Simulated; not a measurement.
# Mg2Cu4O6, LDA +U: a self-consistent calculation at fixed positions

Program: an electronic-structure code (development build), plane waves with its own PAW datasets. The cell is a slab in vacuum. It was generated, and needn't be a real material.

## Input

Lengths are in Å, energies in eV and positions fractional. Keys for the starting density, mixing and convergence are left out.

```yaml
crystal:
  lattice:
    - [3.215266, 0.0, 0.0]
    - [0.249342, -9.663206, 0.0]
    - [0.0, 0.0, 13.901248]
  atoms:
    - { symbol: Mg, position: [0.388682, 0.268257, 0.065363] }
    - { symbol: Mg, position: [0.592351, 0.757149, 0.206421] }
    - { symbol: Cu, position: [0.834354, 0.077348, 0.212276] }
    - { symbol: Cu, position: [0.830241, 0.429729, 0.209449] }
    - { symbol: Cu, position: [0.182451, 0.922596, 0.06951] }
    - { symbol: Cu, position: [0.138391, 0.597121, 0.071333] }
    - { symbol: O, position: [0.470835, 0.257368, 0.207598] }
    - { symbol: O, position: [0.549288, 0.741829, 0.069444] }
    - { symbol: O, position: [0.907193, 0.100929, 0.064029] }
    - { symbol: O, position: [0.849128, 0.416338, 0.066825] }
    - { symbol: O, position: [0.180016, 0.912314, 0.222854] }
    - { symbol: O, position: [0.090692, 0.600739, 0.211322] }
kpoints:
  mp_grid: { grid: [6, 2, 1], shift: [0.5, 0.5, 0.0] }
magnetization:
  spin_polarized: false
scf:
  occupations: { method: cold, width: 0.0652 }
  lower_state_search: "off"
hamiltonian:
  pseudopotentials: { kind: paw }
  xc: lda
  hubbard:
    projectors: all-electron-ortho-atomic
    sites: [{ species: Cu, l: d, u_eff: 5.03 }]
basis:
  ecutwfc: 420
```

## Result

- Free energy: -33346.8828 eV per cell, -2778.9069 eV per atom (its zero depends on the PAW datasets)
- Energy extrapolated to zero smearing: -33346.8799 eV per cell
- Valence electrons: 132
- k-points at the start of the run: 6
- Spin: not polarised

Electrons near each atom are the smooth valence density's integral over a sphere (radii in Å: Mg 1.40, Cu 1.40, O 0.95). The spheres may overlap, only waves up to 11 Å⁻¹ are summed, and the values aren't ionic charges.

| Atom | Electrons |
|---|---|
| Mg 1 | 9.27 |
| Mg 2 | 9.52 |
| Cu 3 | 18.54 |
| Cu 4 | 18.75 |
| Cu 5 | 18.57 |
| Cu 6 | 18.79 |
| O 7 | 5.49 |
| O 8 | 5.55 |
| O 9 | 5.52 |
| O 10 | 5.56 |
| O 11 | 5.55 |
| O 12 | 5.58 |

Eigenvalues of the Hubbard occupation matrices (for one spin):

- Cu 3 3d: 0.81 0.99 0.99 1.00 1.00
- Cu 4 3d: 0.80 0.98 0.99 1.00 1.00
- Cu 5 3d: 0.84 0.98 0.99 1.00 1.00
- Cu 6 3d: 0.80 0.98 1.00 1.00 1.00

Long-wave Fourier components of the smooth valence density, as its integral over the cell times exp(-iG·r), in electrons:

| h k l | d, Å | Re | Im |
|---|---|---|---|
| 0 0 1 | 13.901 | 74.8 | -90.2 |
| 0 1 0 | 9.663 | -0.45 | 2.87 |
| 0 1 1 | 7.934 | -2.84 | 6.74 |
| 0 1 -1 | 7.934 | 0.88 | 6.30 |
| 0 0 2 | 6.951 | -14.4 | -76.3 |
| 0 1 2 | 5.643 | 3.79 | 12.2 |
| 0 1 -2 | 5.643 | -4.90 | 8.68 |
| 0 2 0 | 4.832 | 16.7 | -1.01 |
| 0 0 3 | 4.634 | -22.9 | -12.9 |
| 0 2 1 | 4.564 | 6.94 | -13.9 |
| 0 2 -1 | 4.564 | 7.95 | 12.0 |
| 0 1 3 | 4.178 | 14.5 | 6.74 |
| 0 1 -3 | 4.178 | -10.9 | 3.37 |
| 0 2 2 | 3.967 | -6.86 | -8.95 |

This state isn't known to be the ground state.
